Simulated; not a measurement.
# K4Te3Cl, r2SCAN: a self-consistent calculation at fixed positions

Program: an electronic-structure code (development build), plane waves with its own PAW datasets. The cell is a known structure type with other elements put in, at an estimated volume, with no exact symmetry. It was generated, and needn't be a real material.

## Input

Lengths are in Å, energies in eV and positions fractional. Keys for the starting density, mixing and convergence are left out.

```yaml
crystal:
  lattice:
    - [6.55639134, -0.10994901, 0.12870349]
    - [-0.10994901, 6.92637301, 0.20600031]
    - [0.12870349, 0.20600031, 6.68904681]
  atoms:
    - { symbol: K, position: [0.020469, 0.048936, 0.918572] }
    - { symbol: K, position: [0.571206, 0.457742, 0.04591] }
    - { symbol: K, position: [0.532826, 0.968257, 0.520665] }
    - { symbol: K, position: [0.032437, 0.531217, 0.533841] }
    - { symbol: Te, position: [0.980412, 0.464221, 0.005745] }
    - { symbol: Te, position: [0.014497, 0.07752, 0.507222] }
    - { symbol: Te, position: [0.495272, 0.008925, 0.02542] }
    - { symbol: Cl, position: [0.460971, 0.471381, 0.457103] }
kpoints:
  mp_grid: { grid: [3, 3, 3], shift: [0.0, 0.0, 0.5] }
magnetization:
  spin_polarized: false
scf:
  occupations: { method: fermi_dirac }
  lower_state_search: "off"
hamiltonian:
  pseudopotentials: { kind: paw }
  xc: r2scan
basis:
  ecutwfc: 500
```

## Result

- Free energy: -28242.9252 eV per cell, -3530.3656 eV per atom (its zero depends on the PAW datasets)
- Energy extrapolated to zero smearing: -28242.7262 eV per cell
- Valence electrons: 91
- k-points at the start of the run: 14
- Spin: not polarised

Electrons near each atom are the smooth valence density's integral over a sphere (radii in Å: K 1.40, Te 1.40, Cl 1.28). The spheres may overlap, only waves up to 11 Å⁻¹ are summed, and the values aren't ionic charges.

| Atom | Electrons |
|---|---|
| K 1 | 7.96 |
| K 2 | 7.96 |
| K 3 | 7.85 |
| K 4 | 7.87 |
| Te 5 | 14.12 |
| Te 6 | 14.09 |
| Te 7 | 14.06 |
| Cl 8 | 6.22 |

Long-wave Fourier components of the smooth valence density, as its integral over the cell times exp(-iG·r), in electrons:

| h k l | d, Å | Re | Im |
|---|---|---|---|
| 0 1 0 | 6.914 | 6.66 | -13.2 |
| 0 0 1 | 6.676 | 6.93 | 0.35 |
| 1 0 0 | 6.550 | 8.60 | 0.84 |
| 0 1 1 | 4.957 | -6.75 | 2.19 |
| 1 -1 0 | 4.839 | -9.39 | 5.01 |
| 1 0 1 | 4.773 | -6.26 | 14.9 |
| 1 1 0 | 4.675 | -9.16 | -9.98 |
| 0 1 -1 | 4.661 | -6.46 | -7.59 |
| 1 0 -1 | 4.584 | -8.30 | -3.45 |
| 1 1 1 | 3.963 | -12.6 | -4.57 |
| 1 -1 -1 | 3.943 | -14.4 | -10.9 |
| 1 -1 1 | 3.893 | -18.8 | -8.83 |
| 1 1 -1 | 3.709 | -14.3 | -5.28 |
| 0 2 0 | 3.457 | 49.8 | -4.10 |

This state isn't known to be the ground state.
